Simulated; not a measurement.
# F2P2S6, a composed functional: a self-consistent calculation at fixed positions

Program: an electronic-structure code (development build), plane waves with its own PAW datasets. The cell is a known structure type with other elements put in, at an estimated volume, with no exact symmetry. It was generated, and needn't be a real material.

## Input

Lengths are in Å, energies in eV and positions fractional. Keys for the starting density, mixing and convergence are left out.

```yaml
crystal:
  lattice:
    - [5.34586224, 3.49079427, -0.01390686]
    - [5.27239489, -3.37424963, 0.01429996]
    - [3.62576748, 0.06116315, -5.12718784]
  atoms:
    - { symbol: F, position: [0.237872, 0.76343, 0.002041] }
    - { symbol: F, position: [0.753238, 0.253522, 0.99878] }
    - { symbol: P, position: [0.154616, 0.161471, 0.415262] }
    - { symbol: P, position: [0.846172, 0.851338, 0.574121] }
    - { symbol: S, position: [0.783592, 0.227758, 0.488048] }
    - { symbol: S, position: [0.223135, 0.765108, 0.503388] }
    - { symbol: S, position: [0.205835, 0.191636, 0.672652] }
    - { symbol: S, position: [0.80594, 0.793417, 0.331605] }
    - { symbol: S, position: [0.322092, 0.321125, 0.060514] }
    - { symbol: S, position: [0.676502, 0.682189, 0.942435] }
kpoints:
  mp_grid: { grid: [4, 4, 4], shift: [0.0, 0.5, 0.5] }
magnetization:
  spin_polarized: false
scf:
  occupations: { method: fermi_dirac }
  lower_state_search: "off"
hamiltonian:
  pseudopotentials: { kind: paw }
  xc: { exchange: rpbe, correlation: pbe }
basis:
  ecutwfc: 420
```

## Result

- Free energy: -8565.0464 eV per cell, -856.5046 eV per atom (its zero depends on the PAW datasets)
- Energy extrapolated to zero smearing: -8564.8988 eV per cell
- Valence electrons: 60
- k-points at the start of the run: 32
- Spin: not polarised

Electrons near each atom are the smooth valence density's integral over a sphere (radii in Å: F 0.96, P 1.39, S 1.32). The spheres may overlap, only waves up to 11 Å⁻¹ are summed, and the values aren't ionic charges.

| Atom | Electrons |
|---|---|
| F 1 | 6.53 |
| F 2 | 6.53 |
| P 3 | 6.04 |
| P 4 | 6.07 |
| S 5 | 5.57 |
| S 6 | 5.45 |
| S 7 | 5.41 |
| S 8 | 5.47 |
| S 9 | 5.42 |
| S 10 | 5.31 |

Long-wave Fourier components of the smooth valence density, as its integral over the cell times exp(-iG·r), in electrons:

| h k l | d, Å | Re | Im |
|---|---|---|---|
| 1 0 0 | 5.415 | 5.20 | -0.16 |
| 0 1 0 | 5.348 | 4.48 | 0.01 |
| 0 0 1 | 5.127 | 2.18 | -0.51 |
| 1 1 1 | 5.043 | 8.75 | -0.57 |
| 1 0 1 | 4.678 | -6.77 | -0.42 |
| 0 1 1 | 4.588 | -6.71 | 0.20 |
| 1 1 0 | 4.335 | 6.89 | -0.22 |
| 1 -1 0 | 3.432 | -0.82 | -0.93 |
| 0 1 -1 | 3.186 | -6.30 | -0.31 |
| 1 0 -1 | 3.185 | -6.94 | 0.19 |
| 2 1 1 | 3.173 | 7.05 | -0.05 |
| 1 1 2 | 3.139 | 18.5 | 0.02 |
| 1 2 1 | 3.118 | 7.27 | -0.35 |
| 2 0 1 | 2.868 | -3.53 | -0.99 |

This state isn't known to be the ground state.
